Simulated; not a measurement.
# Ga3Pt9Li3, PBE: a self-consistent calculation at fixed positions

Program: an electronic-structure code (development build), plane waves with its own PAW datasets. The cell is a known structure type with other elements put in, then strained and with its atoms displaced. It was generated, and needn't be a real material.

## Input

Lengths are in Å, energies in eV and positions fractional. Keys for the starting density, mixing and convergence are left out.

```yaml
crystal:
  lattice:
    - [4.945832, 8.647762, 0.114783]
    - [-4.942711, 8.64596, 0.101612]
    - [0.003947, 0.037443, 2.954231]
  atoms:
    - { symbol: Ga, position: [0.00167, 0.002633, 0.531675] }
    - { symbol: Ga, position: [0.349197, 0.313238, 0.017538] }
    - { symbol: Ga, position: [0.666998, 0.670877, 0.999545] }
    - { symbol: Pt, position: [0.517315, 0.317578, 0.496447] }
    - { symbol: Pt, position: [0.315185, 0.166849, 0.485811] }
    - { symbol: Pt, position: [0.159069, 0.527795, 0.505969] }
    - { symbol: Pt, position: [0.840912, 0.675802, 0.503994] }
    - { symbol: Pt, position: [0.487932, 0.826073, 0.480951] }
    - { symbol: Pt, position: [0.668676, 0.491117, 0.495352] }
    - { symbol: Li, position: [0.340894, 0.665093, 0.961003] }
    - { symbol: Li, position: [0.6598, 0.010838, 0.987502] }
    - { symbol: Li, position: [0.00014, 0.332915, 0.024435] }
    - { symbol: Pt, position: [0.821531, 0.182682, 0.011826] }
    - { symbol: Pt, position: [0.170344, 0.006975, 0.989799] }
    - { symbol: Pt, position: [0.00116, 0.821576, 0.027166] }
kpoints:
  mp_grid: { grid: [2, 2, 6], shift: [0.0, 0.0, 0.0] }
magnetization:
  spin_polarized: false
scf:
  occupations: { method: fermi_dirac }
  lower_state_search: "off"
hamiltonian:
  pseudopotentials: { kind: paw }
  xc: pbe
basis:
  ecutwfc: 420
```

## Result

- Free energy: -124671.3743 eV per cell, -8311.4250 eV per atom (its zero depends on the PAW datasets)
- Energy extrapolated to zero smearing: -124671.2814 eV per cell
- Valence electrons: 210
- k-points at the start of the run: 16
- Spin: not polarised

Electrons near each atom are the smooth valence density's integral over a sphere (radii in Å: Ga 1.40, Pt 1.40, Li 1.40). The spheres may overlap, only waves up to 11 Å⁻¹ are summed, and the values aren't ionic charges.

| Atom | Electrons |
|---|---|
| Ga 1 | 13.65 |
| Ga 2 | 13.69 |
| Ga 3 | 13.82 |
| Pt 4 | 17.12 |
| Pt 5 | 17.17 |
| Pt 6 | 16.91 |
| Pt 7 | 17.07 |
| Pt 8 | 17.15 |
| Pt 9 | 17.04 |
| Li 10 | 2.48 |
| Li 11 | 2.48 |
| Li 12 | 2.49 |
| Pt 13 | 17.04 |
| Pt 14 | 17.11 |
| Pt 15 | 17.02 |

Long-wave Fourier components of the smooth valence density, as its integral over the cell times exp(-iG·r), in electrons:

| h k l | d, Å | Re | Im |
|---|---|---|---|
| 1 1 0 | 8.645 | 2.20 | -0.64 |
| 1 0 0 | 8.585 | 0.76 | 0.61 |
| 0 1 0 | 8.583 | 0.94 | 0.19 |
| 2 1 0 | 4.980 | 41.1 | 36.8 |
| 1 2 0 | 4.979 | 41.7 | -36.7 |
| 1 -1 0 | 4.944 | 43.6 | -39.3 |
| 2 2 0 | 4.322 | -7.05 | -1.51 |
| 2 0 0 | 4.293 | -0.96 | -2.96 |
| 0 2 0 | 4.291 | -12.2 | -7.40 |
| 3 2 0 | 3.264 | 6.22 | 2.78 |
| 2 3 0 | 3.264 | 2.35 | -5.22 |
| 3 1 0 | 3.255 | 3.43 | -0.15 |
| 1 3 0 | 3.254 | 7.50 | -0.76 |
| 2 -1 0 | 3.238 | -0.25 | -2.19 |

This state isn't known to be the ground state.
